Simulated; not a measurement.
# Eu2C4, PBE: a self-consistent calculation at fixed positions

Program: an electronic-structure code (development build), plane waves with its own PAW datasets. The cell matches entry 4324731 of the Crystallography Open Database, at 1.008 times its volume per atom.

## Input

Lengths are in Å, energies in eV and positions fractional. Keys for the starting density, mixing and convergence are left out.

```yaml
crystal:
  lattice:
    - [0.0, 4.16168655, 0.0]
    - [2.08084328, -2.08084328, 3.32298735]
    - [-4.16168655, 0.0, 6.64597469]
  atoms:
    - { symbol: Eu, position: [0.0, 0.0, 0.0] }
    - { symbol: Eu, position: [0.5, 0.0, 0.5] }
    - { symbol: C, position: [0.206, 0.412, 0.206] }
    - { symbol: C, position: [0.706, 0.412, 0.706] }
    - { symbol: C, position: [0.294, 0.588, 0.294] }
    - { symbol: C, position: [0.794, 0.588, 0.794] }
kpoints:
  mp_grid: { grid: [5, 5, 3], shift: [0.0, 0.5, 0.0] }
magnetization:
  spin_polarized: true
scf:
  occupations: { method: fermi_dirac }
hamiltonian:
  pseudopotentials: { kind: paw }
  xc: pbe
basis:
  ecutwfc: 420
```

## Result

- Free energy: -18535.8648 eV per cell, -3089.3108 eV per atom (its zero depends on the PAW datasets)
- Energy extrapolated to zero smearing: -18535.7883 eV per cell
- Valence electrons: 50
- k-points at the start of the run: 24
- Spin: collinear
- Total spin moment of the cell: about 13.8 μB

Electrons near each atom are the smooth valence density's integral over a sphere (radii in Å: Eu 1.40, C 1.06). The spheres may overlap, only waves up to 11 Å⁻¹ are summed, and the values aren't ionic charges. The spin moments are the program's own, from other spheres that don't overlap.

| Atom | Electrons | Spin moment, μB |
|---|---|---|
| Eu 1 | 14.69 | 6.65 |
| Eu 2 | 14.69 | 6.65 |
| C 3 | 4.44 | -0.01 |
| C 4 | 4.44 | -0.01 |
| C 5 | 4.44 | -0.01 |
| C 6 | 4.44 | -0.01 |

Long-wave Fourier components of the smooth valence density, as its integral over the cell times exp(-iG·r), in electrons:

| h k l | d, Å | Re | Im |
|---|---|---|---|
| 0 1 0 | 3.527 | 12.6 | 0.00 |
| 1 0 1 | 3.527 | 12.6 | 0.00 |
| 1 -1 -1 | 3.527 | 12.6 | 0.00 |
| 0 0 2 | 3.527 | 12.6 | 0.00 |
| 0 1 2 | 3.323 | 25.4 | 0.00 |
| 1 -1 1 | 2.943 | 28.8 | 0.00 |
| 1 0 -1 | 2.943 | 28.8 | 0.00 |
| 1 -2 -1 | 2.203 | 16.6 | 0.00 |
| 1 1 1 | 2.203 | 16.6 | 0.00 |
| 1 0 3 | 2.203 | 16.6 | 0.00 |
| 1 -1 -3 | 2.203 | 16.6 | 0.00 |
| 0 1 -2 | 2.081 | 18.3 | 0.00 |
| 2 -1 0 | 2.081 | 18.3 | 0.00 |
| 0 2 2 | 1.956 | 11.8 | 0.00 |

This state isn't known to be the ground state.
